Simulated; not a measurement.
# Li2Rh2Sn8, PBE with spin-orbit coupling: a self-consistent calculation at fixed positions

Program: an electronic-structure code (development build), plane waves with its own PAW datasets. The cell is strained, with displaced atoms. It was generated, and needn't be a real material.

## Input

Lengths are in Å, energies in eV and positions fractional. Keys for the starting density, mixing and convergence are left out.

```yaml
crystal:
  lattice:
    - [-0.032331, 6.563607, 0.048262]
    - [6.7191, -0.032331, -0.021107]
    - [3.36159, 3.224008, -5.805895]
  atoms:
    - { symbol: Li, position: [0.005914, 0.018719, 0.999647] }
    - { symbol: Li, position: [0.494346, 0.495776, 0.021486] }
    - { symbol: Rh, position: [0.222281, 0.261761, 0.505302] }
    - { symbol: Rh, position: [0.726575, 0.756864, 0.512552] }
    - { symbol: Sn, position: [0.697299, 0.545297, 0.273246] }
    - { symbol: Sn, position: [0.548661, 0.038179, 0.25309] }
    - { symbol: Sn, position: [0.03599, 0.204884, 0.26358] }
    - { symbol: Sn, position: [0.231415, 0.714646, 0.266487] }
    - { symbol: Sn, position: [0.785261, 0.27421, 0.770823] }
    - { symbol: Sn, position: [0.996479, 0.790077, 0.731247] }
    - { symbol: Sn, position: [0.467704, 0.97048, 0.72976] }
    - { symbol: Sn, position: [0.308442, 0.486169, 0.728036] }
kpoints:
  mp_grid: { grid: [3, 3, 3], shift: [0.5, 0.5, 0.0] }
magnetization:
  noncollinear: true
  spin_orbit: true
scf:
  occupations: { method: fermi_dirac }
hamiltonian:
  pseudopotentials: { kind: paw_fr }
  xc: pbe
basis:
  ecutwfc: 420
```

## Result

- Free energy: -61433.0571 eV per cell, -5119.4214 eV per atom (its zero depends on the PAW datasets)
- Energy extrapolated to zero smearing: -61432.9866 eV per cell
- Valence electrons: 152
- k-points at the start of the run: 14
- Spin: spinor wavefunctions, with every site's spin moment under 0.01 μB

Electrons near each atom are the smooth valence density's integral over a sphere (radii in Å: Li 1.40, Rh 1.40, Sn 1.40). The spheres may overlap, only waves up to 11 Å⁻¹ are summed, and the values aren't ionic charges.

| Atom | Electrons |
|---|---|
| Li 1 | 2.84 |
| Li 2 | 2.82 |
| Rh 3 | 16.25 |
| Rh 4 | 16.28 |
| Sn 5 | 12.21 |
| Sn 6 | 12.31 |
| Sn 7 | 12.22 |
| Sn 8 | 12.23 |
| Sn 9 | 12.25 |
| Sn 10 | 12.22 |
| Sn 11 | 12.23 |
| Sn 12 | 12.30 |

Long-wave Fourier components of the smooth valence density, as its integral over the cell times exp(-iG·r), in electrons:

| h k l | d, Å | Re | Im |
|---|---|---|---|
| 0 1 1 | 5.834 | 0.47 | -3.58 |
| 0 0 1 | 5.819 | -32.0 | 1.19 |
| 0 1 0 | 5.803 | 1.35 | 1.26 |
| 1 0 0 | 5.752 | -3.20 | -1.38 |
| 1 0 1 | 5.681 | 1.45 | 3.88 |
| 1 -1 0 | 4.718 | 7.80 | 8.66 |
| 1 1 1 | 4.672 | 8.23 | 3.57 |
| 1 -1 -1 | 3.691 | -23.1 | -2.73 |
| 1 1 0 | 3.654 | -13.9 | -2.32 |
| 1 -1 1 | 3.639 | -18.9 | -7.09 |
| 1 1 2 | 3.632 | -18.8 | 3.90 |
| 0 1 2 | 3.369 | 2.49 | -3.70 |
| 1 0 -1 | 3.361 | -0.70 | 1.28 |
| 0 2 1 | 3.359 | -4.25 | -2.98 |

This state isn't known to be the ground state.
